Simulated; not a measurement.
# Dy2Au4, PBE +U: a self-consistent calculation at fixed positions

Program: an electronic-structure code (development build), plane waves with its own PAW datasets. The cell is a known structure type with other elements put in, at an estimated volume. It was generated, and needn't be a real material.

## Input

Lengths are in Å, energies in eV and positions fractional. Keys for the starting density, mixing and convergence are left out.

```yaml
crystal:
  lattice:
    - [2.34348649, 4.05903533, 0.0]
    - [-4.68697298, 8.11807066, 0.0]
    - [0.0, 0.0, 3.37774045]
  atoms:
    - { symbol: Dy, position: [0.0, 0.0, 0.0] }
    - { symbol: Dy, position: [0.0, 0.5, 0.0] }
    - { symbol: Au, position: [0.3333, 0.1667, 0.5] }
    - { symbol: Au, position: [0.3333, 0.6667, 0.5] }
    - { symbol: Au, position: [0.6666, 0.33335, 0.5] }
    - { symbol: Au, position: [0.6666, 0.83335, 0.5] }
kpoints:
  mp_grid: { grid: [5, 3, 5], shift: [0.0, 0.0, 0.5] }
magnetization:
  spin_polarized: true
scf:
  occupations: { method: fermi_dirac, width: 0.1304 }
hamiltonian:
  pseudopotentials: { kind: paw }
  xc: pbe
  hubbard:
    projectors: all-electron-ortho-atomic
    sites: [{ species: Dy, l: f, u_eff: 5.49 }]
basis:
  ecutwfc: 420
```

## Result

- Free energy: -73811.3881 eV per cell, -12301.8980 eV per atom (its zero depends on the PAW datasets)
- Energy extrapolated to zero smearing: -73811.2788 eV per cell
- Valence electrons: 116
- k-points at the start of the run: 38 (the crystal's symmetry wasn't imposed)
- Spin: collinear
- Total spin moment of the cell: about 10.4 μB

Electrons near each atom are the smooth valence density's integral over a sphere (radii in Å: Dy 1.40, Au 1.40). The spheres may overlap, only waves up to 11 Å⁻¹ are summed, and the values aren't ionic charges. The spin moments are the program's own, from other spheres that don't overlap.

| Atom | Electrons | Spin moment, μB |
|---|---|---|
| Dy 1 | 17.66 | 5.07 |
| Dy 2 | 17.66 | 5.07 |
| Au 3 | 17.96 | 0.00 |
| Au 4 | 17.96 | 0.00 |
| Au 5 | 17.96 | 0.00 |
| Au 6 | 17.96 | 0.00 |

Long-wave Fourier components of the smooth valence density, as the integral over the cell of the density times exp(-iG·r), in electrons:

| h k l | d, Å | Re | Im |
|---|---|---|---|
| 1 0 0 | 4.059 | 0.94 | -0.01 |
| 0 2 0 | 4.059 | 0.94 | 0.01 |
| 1 2 0 | 4.059 | 0.96 | 0.00 |
| 0 0 1 | 3.378 | -24.6 | 0.00 |
| 0 2 1 | 2.596 | 42.4 | -0.01 |
| 0 2 -1 | 2.596 | 42.4 | -0.01 |
| 1 0 1 | 2.596 | 42.4 | 0.01 |
| 1 0 -1 | 2.596 | 42.4 | 0.01 |
| 1 2 1 | 2.596 | 42.4 | 0.00 |
| 1 2 -1 | 2.596 | 42.4 | 0.00 |
| 1 -2 0 | 2.344 | 55.8 | 0.02 |
| 2 2 0 | 2.344 | 55.8 | 0.01 |
| 1 4 0 | 2.344 | 55.8 | -0.01 |
| 2 0 0 | 2.030 | 2.84 | -0.01 |

This state isn't known to be the ground state. An open f shell has many self-consistent states, and a run often ends in a higher one.
